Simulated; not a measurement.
# Y3Ag3Mg3, r2SCAN: a self-consistent calculation at fixed positions

Program: an electronic-structure code (development build), plane waves with its own PAW datasets. The cell is strained, with displaced atoms. It was generated, and needn't be a real material.

## Input

Lengths are in Å, energies in eV and positions fractional. Keys for the starting density, mixing and convergence are left out.

```yaml
crystal:
  lattice:
    - [3.595699, 6.861864, 0.049185]
    - [-3.871564, 7.021134, 0.13117]
    - [-0.044283, 0.056243, 4.088322]
  atoms:
    - { symbol: "Y", position: [0.598522, 0.419486, 0.503969] }
    - { symbol: "Y", position: [0.398455, 0.994393, 0.515958] }
    - { symbol: "Y", position: [0.004111, 0.59373, 0.510903] }
    - { symbol: Ag, position: [0.330674, 0.327669, 0.018057] }
    - { symbol: Ag, position: [0.683764, 0.652925, 0.027444] }
    - { symbol: Ag, position: [0.009163, 0.988008, 0.485402] }
    - { symbol: Mg, position: [0.262521, 0.734565, 0.026702] }
    - { symbol: Mg, position: [0.747272, 0.003975, 0.018625] }
    - { symbol: Mg, position: [0.000913, 0.248745, 0.994795] }
kpoints:
  mp_grid: { grid: [3, 3, 5], shift: [0.0, 0.0, 0.0] }
magnetization:
  spin_polarized: false
scf:
  occupations: { method: fermi_dirac, width: 0.0197 }
  lower_state_search: "off"
hamiltonian:
  pseudopotentials: { kind: paw }
  xc: r2scan
basis:
  ecutwfc: 500
```

## Result

- Free energy: -40172.5059 eV per cell, -4463.6118 eV per atom (its zero depends on the PAW datasets)
- Energy extrapolated to zero smearing: -40172.4990 eV per cell
- Valence electrons: 120
- k-points at the start of the run: 23
- Spin: not polarised

Electrons near each atom are the smooth valence density's integral over a sphere (radii in Å: Y 1.40, Ag 1.40, Mg 1.40). The spheres may overlap, only waves up to 11 Å⁻¹ are summed, and the values aren't ionic charges.

| Atom | Electrons |
|---|---|
| Y 1 | 8.75 |
| Y 2 | 8.73 |
| Y 3 | 8.74 |
| Ag 4 | 18.16 |
| Ag 5 | 18.20 |
| Ag 6 | 18.20 |
| Mg 7 | 9.01 |
| Mg 8 | 8.94 |
| Mg 9 | 8.98 |

Long-wave Fourier components of the smooth valence density, as its integral over the cell times exp(-iG·r), in electrons:

| h k l | d, Å | Re | Im |
|---|---|---|---|
| 1 1 0 | 6.935 | 2.58 | -1.31 |
| 0 1 0 | 6.686 | 1.07 | 0.91 |
| 1 0 0 | 6.462 | 4.51 | -0.70 |
| 0 0 1 | 4.087 | 18.0 | -6.39 |
| 1 2 0 | 4.004 | 27.0 | 6.09 |
| 2 1 0 | 3.860 | 27.0 | -2.49 |
| 1 -1 0 | 3.731 | 27.1 | -0.95 |
| 1 1 1 | 3.562 | -17.0 | -0.46 |
| 0 1 1 | 3.537 | -15.2 | -2.82 |
| 1 1 -1 | 3.481 | -18.0 | 1.79 |
| 2 2 0 | 3.468 | 3.46 | -0.69 |
| 1 0 -1 | 3.463 | -16.2 | 0.87 |
| 1 0 1 | 3.445 | -14.8 | 2.12 |
| 0 1 -1 | 3.439 | -18.9 | -3.17 |

This state isn't known to be the ground state.
